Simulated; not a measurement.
# NCH3, a composed functional: a self-consistent calculation at fixed positions

Program: an electronic-structure code (development build), plane waves with its own PAW datasets. The system is an isolated atom, molecule or cluster in a periodic box.

## Input

Lengths are in Å, energies in eV and positions fractional. Keys for the starting density, mixing and convergence are left out.

```yaml
crystal:
  lattice:
    - [10.035699, 0.0, 0.0]
    - [0.0, 10.430936, 0.0]
    - [0.0, 0.0, 10.087633]
  atoms:
    - { symbol: "N", position: [0.507435307, 0.547366986, 0.550630557], spin: 0.5 }
    - { symbol: C, position: [0.49990172, 0.452792786, 0.466120626], spin: 0.5 }
    - { symbol: H, position: [0.59704077, 0.583998813, 0.573620193] }
    - { symbol: H, position: [0.40295923, 0.417326794, 0.446364929] }
    - { symbol: H, position: [0.593846899, 0.416001187, 0.426379807] }
kpoints:
  mp_grid: { grid: [1, 1, 1], shift: [0.0, 0.0, 0.0] }
magnetization:
  spin_polarized: true
scf:
  occupations: { method: gaussian, width: 0.134 }
hamiltonian:
  pseudopotentials: { kind: paw }
  xc: { exchange: r2scan, correlation: pbe }
basis:
  ecutwfc: 500
total_charge: -1
```

## Result

- Free energy: -685.5838 eV per cell, -137.1168 eV per atom (its zero depends on the PAW datasets)
- Energy extrapolated to zero smearing: -685.5820 eV per cell
- Valence electrons: 13
- k-points at the start of the run: 1
- Spin: collinear, with every site's spin moment under 0.01 μB

Electrons near each atom are the smooth valence density's integral over a sphere (radii in Å: N 1.02, C 1.06, H 0.66). The spheres may overlap, only waves up to 11 Å⁻¹ are summed, and the values aren't ionic charges.

| Atom | Electrons |
|---|---|
| N 1 | 5.36 |
| C 2 | 4.70 |
| H 3 | 0.99 |
| H 4 | 0.92 |
| H 5 | 0.88 |

Long-wave Fourier components of the smooth valence density, as its integral over the cell times exp(-iG·r), in electrons:

| h k l | d, Å | Re | Im |
|---|---|---|---|
| 0 1 0 | 10.431 | -10.7 | -0.10 |
| 0 0 1 | 10.088 | -10.8 | 0.46 |
| 1 0 0 | 10.036 | -10.9 | 0.68 |
| 0 1 1 | 7.251 | 8.59 | -0.42 |
| 0 1 -1 | 7.251 | 11.0 | 0.56 |
| 1 1 0 | 7.232 | 9.68 | -0.56 |
| 1 -1 0 | 7.232 | 10.1 | -0.52 |
| 1 0 1 | 7.115 | 9.86 | -1.06 |
| 1 0 -1 | 7.115 | 10.2 | 0.00 |
| 1 1 1 | 5.878 | -7.62 | 0.86 |
| 1 1 -1 | 5.878 | -10.0 | 0.06 |
| 1 -1 1 | 5.878 | -10.2 | 1.09 |
| 1 -1 -1 | 5.878 | -8.35 | -0.17 |
| 0 2 0 | 5.215 | 7.66 | 0.00 |

This state isn't known to be the ground state.
